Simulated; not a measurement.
# Rb2Au2Se8Dy4, PBE: a self-consistent calculation at fixed positions

Program: an electronic-structure code (development build), plane waves with its own PAW datasets. The cell is a known structure type with other elements put in, then strained and with its atoms displaced. It was generated, and needn't be a real material.

## Input

Lengths are in Å, energies in eV and positions fractional. Keys for the starting density, mixing and convergence are left out.

```yaml
crystal:
  lattice:
    - [4.159535, -0.051216, -0.015521]
    - [2.167413, -7.001916, 0.202831]
    - [0.053801, 0.426572, -14.37572]
  atoms:
    - { symbol: Rb, position: [0.105029, 0.777657, 0.75424] }
    - { symbol: Rb, position: [0.889745, 0.224482, 0.248692] }
    - { symbol: Au, position: [0.833071, 0.316358, 0.750812] }
    - { symbol: Au, position: [0.168141, 0.664445, 0.247951] }
    - { symbol: Se, position: [0.006569, 0.007773, 0.999129] }
    - { symbol: Se, position: [0.983028, 0.998581, 0.494528] }
    - { symbol: Dy, position: [0.373382, 0.252847, 0.935968] }
    - { symbol: Dy, position: [0.635312, 0.732617, 0.440972] }
    - { symbol: Dy, position: [0.64015, 0.730344, 0.065807] }
    - { symbol: Dy, position: [0.362015, 0.261608, 0.564644] }
    - { symbol: Se, position: [0.431442, 0.142215, 0.745835] }
    - { symbol: Se, position: [0.563857, 0.871891, 0.249095] }
    - { symbol: Se, position: [0.267139, 0.479897, 0.383823] }
    - { symbol: Se, position: [0.731109, 0.527607, 0.891639] }
    - { symbol: Se, position: [0.729614, 0.526737, 0.604546] }
    - { symbol: Se, position: [0.256316, 0.472611, 0.11125] }
kpoints:
  mp_grid: { grid: [5, 3, 2], shift: [0.0, 0.5, 0.5] }
magnetization:
  spin_polarized: false
scf:
  occupations: { method: fermi_dirac }
  lower_state_search: "off"
hamiltonian:
  pseudopotentials: { kind: paw }
  xc: pbe
basis:
  ecutwfc: 420
```

## Result

- Free energy: -119013.4605 eV per cell, -7438.3413 eV per atom (its zero depends on the PAW datasets)
- Energy extrapolated to zero smearing: -119011.9320 eV per cell
- Valence electrons: 264
- k-points at the start of the run: 15
- Spin: not polarised

Electrons near each atom are the smooth valence density's integral over a sphere (radii in Å: Rb 1.40, Au 1.40, Se 1.40, Dy 1.40). The spheres may overlap, only waves up to 11 Å⁻¹ are summed, and the values aren't ionic charges.

| Atom | Electrons |
|---|---|
| Rb 1 | 7.47 |
| Rb 2 | 7.49 |
| Au 3 | 18.12 |
| Au 4 | 18.15 |
| Se 5 | 15.07 |
| Se 6 | 15.10 |
| Dy 7 | 17.87 |
| Dy 8 | 17.88 |
| Dy 9 | 17.89 |
| Dy 10 | 17.88 |
| Se 11 | 15.37 |
| Se 12 | 15.20 |
| Se 13 | 15.23 |
| Se 14 | 15.20 |
| Se 15 | 15.15 |
| Se 16 | 15.31 |

Long-wave Fourier components of the smooth valence density, as its integral over the cell times exp(-iG·r), in electrons:

| h k l | d, Å | Re | Im |
|---|---|---|---|
| 0 0 1 | 14.356 | 0.12 | -1.14 |
| 0 0 2 | 7.178 | 11.8 | -0.64 |
| 0 1 0 | 6.965 | -28.4 | -1.99 |
| 0 1 -1 | 6.420 | -58.2 | -3.65 |
| 0 1 1 | 6.124 | 58.5 | 1.32 |
| 0 1 -2 | 5.156 | 8.09 | 0.75 |
| 0 1 2 | 4.855 | 7.51 | 3.32 |
| 0 0 3 | 4.785 | -2.11 | 1.21 |
| 0 1 -3 | 4.059 | -14.1 | -2.75 |
| 1 1 0 | 4.013 | -18.4 | 1.07 |
| 1 0 0 | 3.957 | -19.3 | 1.21 |
| 1 1 -1 | 3.873 | -21.8 | -2.94 |
| 1 1 1 | 3.856 | 20.6 | -0.56 |
| 1 0 1 | 3.840 | -20.9 | -2.81 |

This state isn't known to be the ground state.
